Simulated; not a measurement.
# Pb2Pt4O8, a composed functional: a self-consistent calculation at fixed positions

Program: an electronic-structure code (development build), plane waves with its own PAW datasets. The cell is a known structure type with other elements put in, at an estimated volume, with no exact symmetry. It was generated, and needn't be a real material.

## Input

Lengths are in Å, energies in eV and positions fractional. Keys for the starting density, mixing and convergence are left out.

```yaml
crystal:
  lattice:
    - [6.20897265, -0.11746035, -0.03841053]
    - [-2.99449954, 6.02558362, 0.2001127]
    - [-1.816561, -1.41229802, 5.12890309]
  atoms:
    - { symbol: Pb, position: [0.737187, 0.865108, 0.115911] }
    - { symbol: Pb, position: [0.225439, 0.115784, 0.853884] }
    - { symbol: Pt, position: [0.003452, 0.484226, 0.522236] }
    - { symbol: Pt, position: [0.491331, 0.980955, 0.50084] }
    - { symbol: Pt, position: [0.010478, 0.516855, 0.991211] }
    - { symbol: Pt, position: [0.517513, 0.531195, 0.520951] }
    - { symbol: O, position: [0.588655, 0.284211, 0.325122] }
    - { symbol: O, position: [0.375358, 0.713019, 0.689183] }
    - { symbol: O, position: [0.31604, 0.445054, 0.119954] }
    - { symbol: O, position: [0.656318, 0.501268, 0.875366] }
    - { symbol: O, position: [0.185607, 0.862224, 0.192998] }
    - { symbol: O, position: [0.855735, 0.17692, 0.845446] }
    - { symbol: O, position: [0.139821, 0.278615, 0.484984] }
    - { symbol: O, position: [0.865815, 0.701162, 0.532851] }
kpoints:
  mp_grid: { grid: [4, 3, 4], shift: [0.0, 0.0, 0.5] }
magnetization:
  spin_polarized: false
scf:
  occupations: { method: fermi_dirac }
  lower_state_search: "off"
hamiltonian:
  pseudopotentials: { kind: paw }
  xc:
    exchange: { pbe: { weight: 1.0, kappa: 1.126, mu: 0.2721 } }
    correlation: pbe
basis:
  ecutwfc: 420
```

## Result

- Free energy: -79044.0090 eV per cell, -5646.0006 eV per atom (its zero depends on the PAW datasets)
- Energy extrapolated to zero smearing: -79043.9209 eV per cell
- Valence electrons: 148
- k-points at the start of the run: 24
- Spin: not polarised

Electrons near each atom are the smooth valence density's integral over a sphere (radii in Å: Pb 1.40, Pt 1.40, O 0.95). The spheres may overlap, only waves up to 11 Å⁻¹ are summed, and the values aren't ionic charges.

| Atom | Electrons |
|---|---|
| Pb 1 | 11.80 |
| Pb 2 | 11.86 |
| Pt 3 | 17.38 |
| Pt 4 | 17.11 |
| Pt 5 | 17.10 |
| Pt 6 | 17.36 |
| O 7 | 5.54 |
| O 8 | 5.69 |
| O 9 | 5.63 |
| O 10 | 5.68 |
| O 11 | 5.67 |
| O 12 | 5.61 |
| O 13 | 5.67 |
| O 14 | 5.72 |

Long-wave Fourier components of the smooth valence density, as the integral over the cell of the density times exp(-iG·r), in electrons:

| h k l | d, Å | Re | Im |
|---|---|---|---|
| 0 1 0 | 5.792 | -24.2 | 3.04 |
| 1 -1 0 | 5.406 | -10.2 | 2.86 |
| 0 0 1 | 5.159 | -17.1 | 6.58 |
| 1 0 0 | 5.063 | -0.11 | -2.67 |
| 1 0 -1 | 4.641 | 19.0 | -3.15 |
| 0 1 -1 | 4.422 | 1.79 | 2.94 |
| 1 -1 -1 | 4.157 | 8.41 | -0.72 |
| 0 1 1 | 3.458 | 10.7 | -5.98 |
| 1 -1 1 | 3.416 | 6.04 | -1.25 |
| 1 -2 0 | 3.352 | 0.98 | 0.82 |
| 1 1 -1 | 3.251 | -14.3 | 5.72 |
| 1 1 0 | 3.109 | -22.4 | -7.16 |
| 1 0 1 | 3.061 | 20.9 | 3.32 |
| 2 -1 -1 | 3.013 | -25.6 | -0.42 |

This state isn't known to be the ground state.
